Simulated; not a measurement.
# Se, PBE: a self-consistent calculation at fixed positions

Program: an electronic-structure code (development build), plane waves with its own PAW datasets. The system is an isolated atom, molecule or cluster in a periodic box.

## Input

Lengths are in Å, energies in eV and positions fractional. Keys for the starting density, mixing and convergence are left out.

```yaml
crystal:
  lattice:
    - [8.150256, 0.0, 0.0]
    - [0.0, 8.503349, 0.0]
    - [0.0, 0.0, 8.56628]
  atoms:
    - { symbol: Se, position: [0.403779, 0.119959, 0.357213] }
kpoints:
  mp_grid: { grid: [1, 1, 1], shift: [0.0, 0.0, 0.0] }
magnetization:
  spin_polarized: false
scf:
  occupations: { method: fermi_dirac }
  lower_state_search: "off"
hamiltonian:
  pseudopotentials: { kind: paw }
  xc: pbe
basis:
  ecutwfc: 420
```

## Result

- Free energy: -5465.9606 eV per cell, -5465.9606 eV per atom (its zero depends on the PAW datasets)
- Energy extrapolated to zero smearing: -5465.7696 eV per cell
- Valence electrons: 16
- k-points at the start of the run: 1
- Spin: not polarised

Electrons near each atom are the smooth valence density's integral over a sphere (radii in Å: Se 1.40). The spheres may overlap, only waves up to 11 Å⁻¹ are summed, and the values aren't ionic charges.

| Atom | Electrons |
|---|---|
| Se 1 | 14.45 |

Long-wave Fourier components of the smooth valence density, as its integral over the cell times exp(-iG·r), in electrons:

| h k l | d, Å | Re | Im |
|---|---|---|---|
| 0 0 1 | 8.566 | -9.40 | -11.8 |
| 0 1 0 | 8.503 | 11.0 | -10.3 |
| 1 0 0 | 8.150 | -12.3 | -8.52 |
| 0 1 1 | 6.035 | -14.1 | -2.04 |
| 0 1 -1 | 6.035 | 1.14 | 14.2 |
| 1 0 1 | 5.905 | 0.98 | 14.1 |
| 1 0 -1 | 5.905 | 13.6 | -4.09 |
| 1 1 0 | 5.884 | -14.0 | 2.11 |
| 1 -1 0 | 5.884 | -2.99 | -13.8 |
| 1 1 1 | 4.850 | 9.86 | 9.15 |
| 1 1 -1 | 4.850 | 6.74 | -11.6 |
| 1 -1 1 | 4.850 | -8.51 | 10.4 |
| 1 -1 -1 | 4.850 | 12.0 | 5.98 |
| 0 0 2 | 4.283 | -2.86 | 12.6 |

This state isn't known to be the ground state.
